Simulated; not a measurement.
# SrRh2, PBE with spin-orbit coupling: a self-consistent calculation at fixed positions

Program: an electronic-structure code (development build), plane waves with its own PAW datasets. The cell is a known structure type with other elements put in, then strained and with its atoms displaced. It was generated, and needn't be a real material.

## Input

Lengths are in Å, energies in eV and positions fractional. Keys for the starting density, mixing and convergence are left out.

```yaml
crystal:
  lattice:
    - [0.000712, 3.57165, -0.007046]
    - [3.548884, 0.000712, -0.00547]
    - [1.781441, 1.794737, -4.325879]
  atoms:
    - { symbol: Sr, position: [0.003345, 0.959122, 0.022885] }
    - { symbol: Rh, position: [0.301943, 0.295459, 0.399169], spin: 1, spin_axis: [0.35552, 0.35818, -0.86332] }
    - { symbol: Rh, position: [0.768534, 0.652648, 0.633174], spin: 1, spin_axis: [0.35552, 0.35818, -0.86332] }
kpoints:
  mp_grid: { grid: [6, 6, 4], shift: [0.0, 0.5, 0.5] }
magnetization:
  noncollinear: true
  spin_orbit: true
scf:
  occupations: { method: fermi_dirac, width: 0.0946 }
hamiltonian:
  pseudopotentials: { kind: paw_fr }
  xc: pbe
basis:
  ecutwfc: 420
```

## Result

- Free energy: -16352.9239 eV per cell, -5450.9746 eV per atom (its zero depends on the PAW datasets)
- Energy extrapolated to zero smearing: -16352.8736 eV per cell
- Valence electrons: 44
- k-points at the start of the run: 144
- Spin: spinor wavefunctions, with every site's spin moment under 0.01 μB

Electrons near each atom are the smooth valence density's integral over a sphere (radii in Å: Sr 1.40, Rh 1.40). The spheres may overlap, only waves up to 11 Å⁻¹ are summed, and the values aren't ionic charges.

| Atom | Electrons |
|---|---|
| Sr 1 | 8.42 |
| Rh 2 | 16.33 |
| Rh 3 | 16.33 |

Long-wave Fourier components of the smooth valence density, as its integral over the cell times exp(-iG·r), in electrons:

| h k l | d, Å | Re | Im |
|---|---|---|---|
| 0 0 1 | 4.320 | -13.4 | 1.08 |
| 1 0 1 | 3.305 | -7.81 | 3.48 |
| 1 0 0 | 3.296 | 2.86 | 0.42 |
| 0 1 1 | 3.286 | -1.37 | 0.18 |
| 0 1 0 | 3.279 | -4.88 | -0.31 |
| 1 1 1 | 2.518 | 21.3 | -2.51 |
| 1 -1 0 | 2.517 | 19.4 | -7.41 |
| 1 0 2 | 2.246 | 16.8 | -7.19 |
| 0 1 2 | 2.240 | 16.3 | -0.63 |
| 1 0 -1 | 2.237 | 14.5 | -1.04 |
| 0 1 -1 | 2.233 | 16.6 | 4.90 |
| 1 1 2 | 2.180 | -6.07 | 2.22 |
| 1 -1 1 | 2.175 | -3.72 | 2.17 |
| 1 -1 -1 | 2.174 | -10.6 | 3.52 |

This state isn't known to be the ground state.
